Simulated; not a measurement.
# BrHfO4Bi2, a composed functional: a self-consistent calculation at fixed positions

Program: an electronic-structure code (development build), plane waves with its own PAW datasets. The cell is a known structure type with other elements put in, then strained and with its atoms displaced. It was generated, and needn't be a real material.

## Input

Lengths are in Å, energies in eV and positions fractional. Keys for the starting density, mixing and convergence are left out.

```yaml
crystal:
  lattice:
    - [3.845951, -0.010132, -0.01321]
    - [-0.010132, 3.847546, 0.009496]
    - [-0.03123, 0.022449, 9.061376]
  atoms:
    - { symbol: Br, position: [0.988742, 0.942019, 0.497889] }
    - { symbol: Hf, position: [0.998153, 0.994175, 0.994722] }
    - { symbol: O, position: [0.484564, 0.017537, 0.863543] }
    - { symbol: O, position: [0.977808, 0.48718, 0.829615] }
    - { symbol: O, position: [0.515162, 0.021022, 0.145558] }
    - { symbol: O, position: [0.000488, 0.483379, 0.142063] }
    - { symbol: Bi, position: [0.460967, 0.520029, 0.71324] }
    - { symbol: Bi, position: [0.47366, 0.518438, 0.281665] }
kpoints:
  mp_grid: { grid: [5, 5, 2], shift: [0.0, 0.0, 0.0] }
magnetization:
  spin_polarized: false
scf:
  occupations: { method: gaussian, width: 0.2026 }
  lower_state_search: "off"
hamiltonian:
  pseudopotentials: { kind: paw }
  xc: { exchange: slater, correlation: pbe }
basis:
  ecutwfc: 420
```

## Result

- Free energy: -44216.1762 eV per cell, -5527.0220 eV per atom (its zero depends on the PAW datasets)
- Energy extrapolated to zero smearing: -44216.1473 eV per cell
- Valence electrons: 87
- k-points at the start of the run: 26
- Spin: not polarised

Electrons near each atom are the smooth valence density's integral over a sphere (radii in Å: Br 1.40, Hf 1.40, O 0.95, Bi 1.40). The spheres may overlap, only waves up to 11 Å⁻¹ are summed, and the values aren't ionic charges.

| Atom | Electrons |
|---|---|
| Br 1 | 6.00 |
| Hf 2 | 23.73 |
| O 3 | 5.59 |
| O 4 | 5.61 |
| O 5 | 5.58 |
| O 6 | 5.58 |
| Bi 7 | 12.77 |
| Bi 8 | 12.72 |

Long-wave Fourier components of the smooth valence density, as its integral over the cell times exp(-iG·r), in electrons:

| h k l | d, Å | Re | Im |
|---|---|---|---|
| 0 0 1 | 9.061 | 26.1 | 1.00 |
| 0 0 2 | 4.531 | 0.09 | 0.28 |
| 0 1 0 | 3.848 | 4.18 | 2.35 |
| 1 0 0 | 3.846 | 4.67 | -2.75 |
| 1 0 -1 | 3.549 | 17.6 | -0.35 |
| 0 1 1 | 3.548 | 20.0 | -2.35 |
| 0 1 -1 | 3.535 | 20.4 | -2.33 |
| 1 0 1 | 3.531 | 19.2 | 2.45 |
| 0 0 3 | 3.020 | 7.60 | 0.43 |
| 1 0 -2 | 2.942 | 31.8 | 1.93 |
| 0 1 2 | 2.940 | 34.6 | 2.73 |
| 0 1 -2 | 2.926 | 34.9 | -1.91 |
| 1 0 2 | 2.922 | 31.5 | 3.65 |
| 1 -1 0 | 2.727 | 15.2 | 2.62 |

This state isn't known to be the ground state.
